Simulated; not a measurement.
# In4Sr2Se8, a composed functional: a self-consistent calculation at fixed positions

Program: an electronic-structure code (development build), plane waves with its own PAW datasets. The cell is a known structure type with other elements put in, at an estimated volume. It was generated, and needn't be a real material.

## Input

Lengths are in Å, energies in eV and positions fractional. Keys for the starting density, mixing and convergence are left out.

```yaml
crystal:
  lattice:
    - [3.171678, 5.468557, 0.0]
    - [3.171678, -5.468557, 0.0]
    - [0.0, 0.0, -10.949349]
  atoms:
    - { symbol: In, position: [0.2319, 0.7633, 0.0] }
    - { symbol: In, position: [0.7681, 0.2367, 0.0] }
    - { symbol: In, position: [0.7633, 0.2319, 0.5] }
    - { symbol: In, position: [0.2367, 0.7681, 0.5] }
    - { symbol: Sr, position: [0.5, 0.5, 0.75] }
    - { symbol: Sr, position: [0.5, 0.5, 0.25] }
    - { symbol: Se, position: [0.6577, 0.7945, 0.0] }
    - { symbol: Se, position: [0.3423, 0.2055, 0.0] }
    - { symbol: Se, position: [0.7945, 0.6577, 0.5] }
    - { symbol: Se, position: [0.2055, 0.3423, 0.5] }
    - { symbol: Se, position: [0.5, 0.0, 0.6836] }
    - { symbol: Se, position: [0.0, 0.5, 0.8164] }
    - { symbol: Se, position: [0.5, 0.0, 0.3164] }
    - { symbol: Se, position: [0.0, 0.5, 0.1836] }
kpoints:
  mp_grid: { grid: [4, 4, 2], shift: [0.5, 0.5, 0.5] }
magnetization:
  spin_polarized: false
scf:
  occupations: { method: fermi_dirac }
  lower_state_search: "off"
hamiltonian:
  pseudopotentials: { kind: paw }
  xc: { exchange: r2scan, correlation: pbe }
basis:
  ecutwfc: 500
```

## Result

- Free energy: -73393.7748 eV per cell, -5242.4125 eV per atom (its zero depends on the PAW datasets)
- Energy extrapolated to zero smearing: -73393.7748 eV per cell
- Valence electrons: 200
- k-points at the start of the run: 6
- Spin: not polarised

Electrons near each atom are the smooth valence density's integral over a sphere (radii in Å: In 1.40, Sr 1.40, Se 1.40). The spheres may overlap, only waves up to 11 Å⁻¹ are summed, and the values aren't ionic charges.

| Atom | Electrons |
|---|---|
| In 1 | 11.57 |
| In 2 | 11.57 |
| In 3 | 11.57 |
| In 4 | 11.57 |
| Sr 5 | 7.99 |
| Sr 6 | 7.99 |
| Se 7 | 15.17 |
| Se 8 | 15.17 |
| Se 9 | 15.17 |
| Se 10 | 15.17 |
| Se 11 | 15.14 |
| Se 12 | 15.14 |
| Se 13 | 15.14 |
| Se 14 | 15.14 |

Long-wave Fourier components of the smooth valence density, as its integral over the cell times exp(-iG·r), in electrons:

| h k l | d, Å | Re | Im |
|---|---|---|---|
| 0 1 0 | 5.487 | -18.4 | 0.00 |
| 1 0 0 | 5.487 | -18.4 | 0.00 |
| 0 0 2 | 5.475 | 46.2 | 0.00 |
| 1 -1 0 | 5.469 | -46.4 | 0.00 |
| 0 1 1 | 4.906 | -0.24 | 0.00 |
| 0 1 -1 | 4.906 | -0.24 | 0.00 |
| 1 0 1 | 4.906 | 0.24 | 0.00 |
| 1 0 -1 | 4.906 | 0.24 | 0.00 |
| 0 1 2 | 3.876 | 8.52 | 0.00 |
| 0 1 -2 | 3.876 | 8.52 | 0.00 |
| 1 0 2 | 3.876 | 8.52 | 0.00 |
| 1 0 -2 | 3.876 | 8.52 | 0.00 |
| 1 -1 2 | 3.869 | 19.3 | 0.00 |
| 1 -1 -2 | 3.869 | 19.3 | 0.00 |

This state isn't known to be the ground state.
